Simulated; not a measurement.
# Cr2O2Br2, r2SCAN0: a self-consistent calculation at fixed positions

Program: an electronic-structure code (development build), plane waves with its own PAW datasets. The cell matches entry 1534386 of the Crystallography Open Database, at 1.012 times its volume per atom.

## Input

Lengths are in Å, energies in eV and positions fractional. Keys for the starting density, mixing and convergence are left out.

```yaml
crystal:
  lattice:
    - [3.878636, 0.0, 0.0]
    - [0.0, 3.245082, 0.0]
    - [0.0, 0.0, 8.393838]
  atoms:
    - { symbol: Cr, position: [0.25, 0.25, 0.102], spin: 3.0 }
    - { symbol: Cr, position: [0.75, 0.75, 0.898], spin: 3.0 }
    - { symbol: O, position: [0.25, 0.75, 0.965] }
    - { symbol: O, position: [0.75, 0.25, 0.035] }
    - { symbol: Br, position: [0.25, 0.75, 0.32] }
    - { symbol: Br, position: [0.75, 0.25, 0.68] }
kpoints:
  mp_grid: { grid: [3, 3, 1], shift: [0, 0, 0] }
magnetization:
  spin_polarized: true
scf:
  occupations: { method: fermi_dirac, width: 0.0665 }
hamiltonian:
  pseudopotentials: { kind: paw }
  xc: r2scan0
basis:
  ecutwfc: 500
```

## Result

The hybrid ran on the mesh above. Its free energy and density were then corrected to a 5×6×2 mesh, by adding the change that an r2SCAN run showed between the two meshes.

- Free energy: -13489.2791 eV per cell, -2248.2132 eV per atom (its zero depends on the PAW datasets)
- Valence electrons: 54
- k-points at the start of the run: 4
- Spin: collinear
- Total spin moment of the cell: about 6.0 μB

Electrons near each atom are the smooth valence density's integral over a sphere (radii in Å: Cr 1.40, O 0.95, Br 1.40). The spheres may overlap, only waves up to 11 Å⁻¹ are summed, and the values aren't ionic charges. The spin moments are the program's own, from other spheres that don't overlap.

| Atom | Electrons | Spin moment, μB |
|---|---|---|
| Cr 1 | 13.69 | 2.50 |
| Cr 2 | 13.69 | 2.50 |
| O 3 | 5.83 | 0.02 |
| O 4 | 5.83 | 0.02 |
| Br 5 | 6.22 | -0.02 |
| Br 6 | 6.22 | -0.02 |

Long-wave Fourier components of the smooth valence density, as its integral over the cell times exp(-iG·r), in electrons:

| h k l | d, Å | Re | Im |
|---|---|---|---|
| 0 0 1 | 8.394 | 26.9 | 0.00 |
| 0 0 2 | 4.197 | 9.90 | 0.00 |
| 1 0 1 | 3.521 | -16.6 | 0.00 |
| 1 0 -1 | 3.521 | 16.6 | 0.00 |
| 0 1 1 | 3.027 | -7.73 | 0.00 |
| 0 1 -1 | 3.027 | 7.73 | 0.00 |
| 1 0 2 | 2.849 | -9.56 | 0.00 |
| 1 0 -2 | 2.849 | 9.56 | 0.00 |
| 0 0 3 | 2.798 | 5.57 | 0.00 |
| 0 1 2 | 2.567 | -22.4 | 0.00 |
| 0 1 -2 | 2.567 | 22.4 | 0.00 |
| 1 1 0 | 2.489 | -4.63 | 0.00 |
| 1 -1 0 | 2.489 | 4.63 | 0.00 |
| 1 1 1 | 2.386 | -6.53 | 0.00 |

This state isn't known to be the ground state. A hybrid can settle in a wrong state on a partly filled d or f shell, so these values are doubtful.
